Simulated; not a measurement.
# CsSbI6, r2SCAN: a self-consistent calculation at fixed positions

Program: an electronic-structure code (development build), plane waves with its own PAW datasets. The cell is a known structure type with other elements put in, then strained and with its atoms displaced. It was generated, and needn't be a real material.

## Input

Lengths are in Å, energies in eV and positions fractional. Keys for the starting density, mixing and convergence are left out.

```yaml
crystal:
  lattice:
    - [5.191036, 2.940267, 3.576704]
    - [-5.153026, 2.951615, 3.512749]
    - [0.028833, -6.002301, 3.636219]
  atoms:
    - { symbol: Cs, position: [0.497048, 0.502032, 0.518746] }
    - { symbol: Sb, position: [0.998851, 0.992348, 0.994833] }
    - { symbol: I, position: [0.211455, 0.285266, 0.919524] }
    - { symbol: I, position: [0.915852, 0.237504, 0.314774] }
    - { symbol: I, position: [0.282862, 0.921629, 0.212001] }
    - { symbol: I, position: [0.814444, 0.720383, 0.065702] }
    - { symbol: I, position: [0.086661, 0.809113, 0.724184] }
    - { symbol: I, position: [0.725125, 0.089121, 0.79425] }
kpoints:
  mp_grid: { grid: [3, 3, 3], shift: [0.0, 0.5, 0.0] }
magnetization:
  spin_polarized: false
scf:
  occupations: { method: fermi_dirac }
  lower_state_search: "off"
hamiltonian:
  pseudopotentials: { kind: paw }
  xc: r2scan
basis:
  ecutwfc: 500
```

## Result

- Free energy: -57350.4799 eV per cell, -7168.8100 eV per atom (its zero depends on the PAW datasets)
- Energy extrapolated to zero smearing: -57350.4794 eV per cell
- Valence electrons: 126
- k-points at the start of the run: 14
- Spin: not polarised

Electrons near each atom are the smooth valence density's integral over a sphere (radii in Å: Cs 1.40, Sb 1.40, I 1.40). The spheres may overlap, only waves up to 11 Å⁻¹ are summed, and the values aren't ionic charges.

| Atom | Electrons |
|---|---|
| Cs 1 | 6.67 |
| Sb 2 | 14.09 |
| I 3 | 15.29 |
| I 4 | 15.16 |
| I 5 | 15.28 |
| I 6 | 15.44 |
| I 7 | 15.41 |
| I 8 | 15.31 |

Long-wave Fourier components of the smooth valence density, as its integral over the cell times exp(-iG·r), in electrons:

| h k l | d, Å | Re | Im |
|---|---|---|---|
| 0 0 1 | 6.940 | 32.8 | 3.34 |
| 1 0 0 | 6.872 | 36.5 | -0.91 |
| 0 1 0 | 6.807 | 33.0 | -1.17 |
| 1 -1 0 | 5.172 | 15.1 | -3.11 |
| 0 1 -1 | 5.171 | 17.7 | 1.45 |
| 1 0 -1 | 5.162 | 18.9 | -1.53 |
| 1 0 1 | 4.644 | 15.5 | -0.47 |
| 0 1 1 | 4.598 | 16.4 | 6.54 |
| 1 1 0 | 4.558 | 17.4 | -0.07 |
| 1 -1 1 | 4.166 | 22.4 | 0.80 |
| 1 -1 -1 | 4.128 | 25.1 | -9.34 |
| 1 1 -1 | 4.099 | 20.0 | 1.83 |
| 1 1 1 | 3.575 | -52.2 | 9.51 |
| 0 0 2 | 3.470 | -11.2 | 6.49 |

This state isn't known to be the ground state.
